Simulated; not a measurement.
# C2H5, r2SCAN: a self-consistent calculation at fixed positions

Program: an electronic-structure code (development build), plane waves with its own PAW datasets. The system is an isolated atom, molecule or cluster in a periodic box.

## Input

Lengths are in Å, energies in eV and positions fractional. Keys for the starting density, mixing and convergence are left out.

```yaml
crystal:
  lattice:
    - [10.667959, 0.0, 0.0]
    - [0.0, 10.225894, 0.0]
    - [0.0, 0.0, 10.722056]
  atoms:
    - { symbol: C, position: [0.528122741, 0.578082466, 0.436167235], spin: 1.0 }
    - { symbol: C, position: [0.48050169, 0.49026077, 0.540709542] }
    - { symbol: H, position: [0.599992481, 0.518170334, 0.389077403] }
    - { symbol: H, position: [0.469839538, 0.604241004, 0.390797577] }
    - { symbol: H, position: [0.443842285, 0.395758996, 0.49187961] }
    - { symbol: H, position: [0.55540297, 0.460758999, 0.610922597] }
    - { symbol: H, position: [0.400007519, 0.52418382, 0.580339842] }
kpoints:
  mp_grid: { grid: [1, 1, 1], shift: [0.0, 0.0, 0.0] }
magnetization:
  spin_polarized: true
scf:
  occupations: { method: fermi_dirac }
hamiltonian:
  pseudopotentials: { kind: paw }
  xc: r2scan
basis:
  ecutwfc: 500
```

## Result

- Free energy: -580.1547 eV per cell, -82.8792 eV per atom (its zero depends on the PAW datasets)
- Energy extrapolated to zero smearing: -580.1547 eV per cell
- Valence electrons: 13
- k-points at the start of the run: 1
- Spin: collinear
- Total spin moment of the cell: about 1.0 μB

Electrons near each atom are the smooth valence density's integral over a sphere (radii in Å: C 1.06, H 0.66). The spheres may overlap, only waves up to 11 Å⁻¹ are summed, and the values aren't ionic charges. The spin moments are the program's own, from other spheres that don't overlap.

| Atom | Electrons | Spin moment, μB |
|---|---|---|
| C 1 | 4.52 | 0.09 |
| C 2 | 4.58 | -0.01 |
| H 3 | 0.86 | 0.00 |
| H 4 | 1.29 | 0.00 |
| H 5 | 0.79 | 0.04 |
| H 6 | 0.82 | 0.01 |
| H 7 | 0.98 | 0.00 |

Long-wave Fourier components of the smooth valence density, as its integral over the cell times exp(-iG·r), in electrons:

| h k l | d, Å | Re | Im |
|---|---|---|---|
| 0 0 1 | 10.722 | -11.3 | -0.71 |
| 1 0 0 | 10.668 | -11.9 | 0.07 |
| 0 1 0 | 10.226 | -11.5 | 1.64 |
| 1 0 1 | 7.562 | 11.1 | 0.73 |
| 1 0 -1 | 7.562 | 9.70 | -0.59 |
| 0 1 1 | 7.400 | 11.2 | -0.92 |
| 0 1 -1 | 7.400 | 8.79 | -1.73 |
| 1 1 0 | 7.382 | 10.2 | -1.58 |
| 1 -1 0 | 7.382 | 10.9 | 1.48 |
| 1 1 1 | 6.080 | -10.6 | 0.98 |
| 1 1 -1 | 6.080 | -7.06 | 1.35 |
| 1 -1 1 | 6.080 | -9.04 | -1.86 |
| 1 -1 -1 | 6.080 | -10.1 | -0.76 |
| 0 0 2 | 5.361 | 7.15 | 0.97 |

This state isn't known to be the ground state.
